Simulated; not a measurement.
# Tb2O4, PBE +U: a self-consistent calculation at fixed positions

Program: an electronic-structure code (development build), plane waves with its own PAW datasets. The cell is a known structure type with other elements put in, at an estimated volume. It was generated, and needn't be a real material.

## Input

Lengths are in Å, energies in eV and positions fractional. Keys for the starting density, mixing and convergence are left out.

```yaml
crystal:
  lattice:
    - [2.53556828, 2.53556828, 0.0]
    - [-2.53556828, 2.53556828, 0.0]
    - [0.0, 0.0, 5.07113656]
  atoms:
    - { symbol: Tb, position: [0.0, 0.0, 0.0], spin: 7.0 }
    - { symbol: Tb, position: [0.5, 0.5, 0.5], spin: -7.0 }
    - { symbol: O, position: [0.5, 0.0, 0.25] }
    - { symbol: O, position: [0.0, 0.5, 0.75] }
    - { symbol: O, position: [0.5, 0.0, 0.75] }
    - { symbol: O, position: [0.0, 0.5, 0.25] }
kpoints:
  mp_grid: { grid: [5, 5, 4], shift: [0.0, 0.0, 0.0] }
magnetization:
  spin_polarized: true
scf:
  occupations: { method: fermi_dirac }
hamiltonian:
  pseudopotentials: { kind: paw }
  xc: pbe
  hubbard:
    projectors: all-electron-ortho-atomic
    sites: [{ species: Tb, l: f, u_eff: 6.8 }]
basis:
  ecutwfc: 420
```

## Result

- Free energy: -22160.7690 eV per cell, -3693.4615 eV per atom (its zero depends on the PAW datasets)
- Energy extrapolated to zero smearing: -22160.7563 eV per cell
- Valence electrons: 62
- k-points at the start of the run: 18
- Spin: collinear
- Total spin moment of the cell: about 0.0 μB

Electrons near each atom are the smooth valence density's integral over a sphere (radii in Å: Tb 1.40, O 0.95). The spheres may overlap, only waves up to 11 Å⁻¹ are summed, and the values aren't ionic charges. The spin moments are the program's own, from other spheres that don't overlap.

| Atom | Electrons | Spin moment, μB |
|---|---|---|
| Tb 1 | 17.14 | 6.46 |
| Tb 2 | 17.14 | -6.46 |
| O 3 | 5.82 | 0.00 |
| O 4 | 5.82 | 0.00 |
| O 5 | 5.82 | 0.00 |
| O 6 | 5.82 | 0.00 |

Long-wave Fourier components of the smooth valence density, as its integral over the cell times exp(-iG·r), in electrons:

| h k l | d, Å | Re | Im |
|---|---|---|---|
| 0 1 1 | 2.928 | 22.4 | 0.00 |
| 0 1 -1 | 2.928 | 22.4 | 0.00 |
| 1 0 1 | 2.928 | 22.4 | 0.00 |
| 1 0 -1 | 2.928 | 22.4 | 0.00 |
| 0 0 2 | 2.536 | 3.48 | 0.00 |
| 1 1 0 | 2.536 | 3.49 | 0.00 |
| 1 -1 0 | 2.536 | 3.49 | 0.00 |
| 2 0 0 | 1.793 | 22.9 | 0.00 |
| 0 2 0 | 1.793 | 22.9 | 0.00 |
| 1 1 2 | 1.793 | 22.9 | 0.00 |
| 1 1 -2 | 1.793 | 22.9 | 0.00 |
| 1 -1 2 | 1.793 | 22.9 | 0.00 |
| 1 -1 -2 | 1.793 | 22.9 | 0.00 |
| 0 1 3 | 1.529 | 9.25 | 0.00 |

This state isn't known to be the ground state. An open f shell has many self-consistent states, and a run often ends in a higher one.
